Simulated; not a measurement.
# TlMnF6, revPBE with spin-orbit coupling: a self-consistent calculation at fixed positions

Program: an electronic-structure code (development build), plane waves with its own PAW datasets. The cell is a known structure type with other elements put in, then strained and with its atoms displaced. It was generated, and needn't be a real material.

## Input

Lengths are in Å, energies in eV and positions fractional. Keys for the starting density, mixing and convergence are left out.

```yaml
crystal:
  lattice:
    - [2.765524, 4.748168, 0.005107]
    - [-2.693722, 4.706712, 0.056256]
    - [-0.068484, -3.120769, 4.73106]
  atoms:
    - { symbol: Tl, position: [0.995468, 0.999444, 0.003189] }
    - { symbol: Mn, position: [0.494717, 0.513615, 0.508346], spin: 4.5, spin_axis: [-0.89533, -0.31569, 0.31422] }
    - { symbol: F, position: [0.432116, 0.82013, 0.265353] }
    - { symbol: F, position: [0.016198, 0.436801, 0.260068] }
    - { symbol: F, position: [0.806728, 0.029292, 0.248559] }
    - { symbol: F, position: [0.576671, 0.208587, 0.760775] }
    - { symbol: F, position: [0.997352, 0.593118, 0.762277] }
    - { symbol: F, position: [0.195918, 0.978488, 0.751374] }
kpoints:
  mp_grid: { grid: [4, 4, 4], shift: [0.0, 0.0, 0.0] }
magnetization:
  noncollinear: true
  spin_orbit: true
scf:
  occupations: { method: fermi_dirac, width: 0.0181 }
hamiltonian:
  pseudopotentials: { kind: paw_fr }
  xc: revpbe
basis:
  ecutwfc: 420
```

## Result

- Free energy: -20247.0334 eV per cell, -2530.8792 eV per atom (its zero depends on the PAW datasets)
- Energy extrapolated to zero smearing: -20247.0291 eV per cell
- Valence electrons: 70
- k-points at the start of the run: 64
- Spin: spinor wavefunctions
- Total spin moment of the cell: about (-0.9, 2.1, 3.3) μB

Electrons near each atom are the smooth valence density's integral over a sphere (radii in Å: Tl 1.40, Mn 1.40, F 0.96). The spheres may overlap, only waves up to 11 Å⁻¹ are summed, and the values aren't ionic charges. The spin moments are the program's own, under a smooth weight round each atom that overlaps its neighbours', so an atom can show some of a neighbour's spin and they needn't add up to the total.

| Atom | Electrons | Spin moment (x, y, z), μB |
|---|---|---|
| Tl 1 | 11.62 | 0.03, -0.05, -0.10 |
| Mn 2 | 13.27 | -1.02, 2.20, 3.50 |
| F 3 | 6.63 | 0.02, -0.03, -0.05 |
| F 4 | 6.61 | 0.04, -0.05, -0.10 |
| F 5 | 6.66 | 0.03, -0.04, -0.08 |
| F 6 | 6.65 | 0.02, -0.02, -0.04 |
| F 7 | 6.67 | 0.03, -0.05, -0.09 |
| F 8 | 6.63 | 0.02, -0.03, -0.06 |

Long-wave Fourier components of the smooth valence density, as its integral over the cell times exp(-iG·r), in electrons:

| h k l | d, Å | Re | Im |
|---|---|---|---|
| 0 0 1 | 4.751 | -2.69 | 0.45 |
| 1 0 0 | 4.500 | 2.79 | -0.42 |
| 0 1 0 | 4.490 | 3.00 | 1.41 |
| 1 1 -1 | 4.469 | 4.00 | 0.02 |
| 1 0 -1 | 3.975 | 14.8 | 1.84 |
| 1 1 0 | 3.963 | 16.2 | 0.84 |
| 0 1 -1 | 3.880 | 16.0 | -0.29 |
| 0 1 1 | 2.870 | 19.6 | -2.32 |
| 1 0 1 | 2.839 | 21.3 | 0.35 |
| 1 1 -2 | 2.827 | 19.2 | 1.13 |
| 2 1 -1 | 2.747 | 2.97 | 1.31 |
| 1 -1 0 | 2.729 | 1.47 | 0.41 |
| 1 2 -1 | 2.711 | 1.99 | 0.99 |
| 1 0 -2 | 2.456 | -8.15 | -0.64 |

This state isn't known to be the ground state.
